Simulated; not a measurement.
# K2Tb2Cu2N6, r2SCAN: a self-consistent calculation at fixed positions

Program: an electronic-structure code (development build), plane waves with its own PAW datasets. The cell is a known structure type with other elements put in, at an estimated volume. It was generated, and needn't be a real material.

## Input

Lengths are in Å, energies in eV and positions fractional. Keys for the starting density, mixing and convergence are left out.

```yaml
crystal:
  lattice:
    - [3.57900166, 0.0, 0.0]
    - [1.78950133, -6.26106798, 0.0]
    - [0.0, 0.0, -9.2742572]
  atoms:
    - { symbol: K, position: [0.74254, 0.51492, 0.75] }
    - { symbol: K, position: [0.25746, 0.48508, 0.25] }
    - { symbol: Tb, position: [0.0, 0.0, 0.0] }
    - { symbol: Tb, position: [0.0, 0.0, 0.5] }
    - { symbol: Cu, position: [0.46512, 0.06976, 0.75] }
    - { symbol: Cu, position: [0.53488, 0.93024, 0.25] }
    - { symbol: "N", position: [0.0628, 0.8744, 0.75] }
    - { symbol: "N", position: [0.9372, 0.1256, 0.25] }
    - { symbol: "N", position: [0.3746, 0.2508, 0.93955] }
    - { symbol: "N", position: [0.6254, 0.7492, 0.43955] }
    - { symbol: "N", position: [0.6254, 0.7492, 0.06045] }
    - { symbol: "N", position: [0.3746, 0.2508, 0.56045] }
kpoints:
  mp_grid: { grid: [5, 3, 2], shift: [0.0, 0.5, 0.0] }
magnetization:
  spin_polarized: false
scf:
  occupations: { method: fermi_dirac }
  lower_state_search: standard
hamiltonian:
  pseudopotentials: { kind: paw }
  xc: r2scan
basis:
  ecutwfc: 500
```

## Result

- Free energy: -38554.8888 eV per cell, -3212.9074 eV per atom (its zero depends on the PAW datasets)
- Energy extrapolated to zero smearing: -38554.6794 eV per cell
- Valence electrons: 124
- k-points at the start of the run: 16
- Spin: not polarised

Electrons near each atom are the smooth valence density's integral over a sphere (radii in Å: K 1.40, Tb 1.40, Cu 1.40, N 1.02). The spheres may overlap, only waves up to 11 Å⁻¹ are summed, and the values aren't ionic charges.

| Atom | Electrons |
|---|---|
| K 1 | 7.85 |
| K 2 | 7.85 |
| Tb 3 | 16.85 |
| Tb 4 | 16.85 |
| Cu 5 | 18.69 |
| Cu 6 | 18.69 |
| N 7 | 4.59 |
| N 8 | 4.59 |
| N 9 | 4.51 |
| N 10 | 4.51 |
| N 11 | 4.51 |
| N 12 | 4.51 |

Long-wave Fourier components of the smooth valence density, as its integral over the cell times exp(-iG·r), in electrons:

| h k l | d, Å | Re | Im |
|---|---|---|---|
| 0 1 0 | 6.261 | 56.1 | 0.00 |
| 0 1 1 | 5.189 | 13.4 | 0.00 |
| 0 1 -1 | 5.189 | -13.4 | 0.00 |
| 0 0 2 | 4.637 | -13.2 | 0.00 |
| 0 1 2 | 3.726 | 4.46 | 0.00 |
| 0 1 -2 | 3.726 | 4.46 | 0.00 |
| 1 0 0 | 3.441 | -8.61 | 0.00 |
| 1 1 0 | 3.441 | -8.61 | 0.00 |
| 1 0 1 | 3.226 | 2.28 | 0.00 |
| 1 0 -1 | 3.226 | -2.28 | 0.00 |
| 1 1 1 | 3.226 | -2.28 | 0.00 |
| 1 1 -1 | 3.226 | 2.28 | 0.00 |
| 0 2 0 | 3.131 | 39.0 | 0.00 |
| 0 2 1 | 2.966 | 17.2 | 0.00 |

This state isn't known to be the ground state.
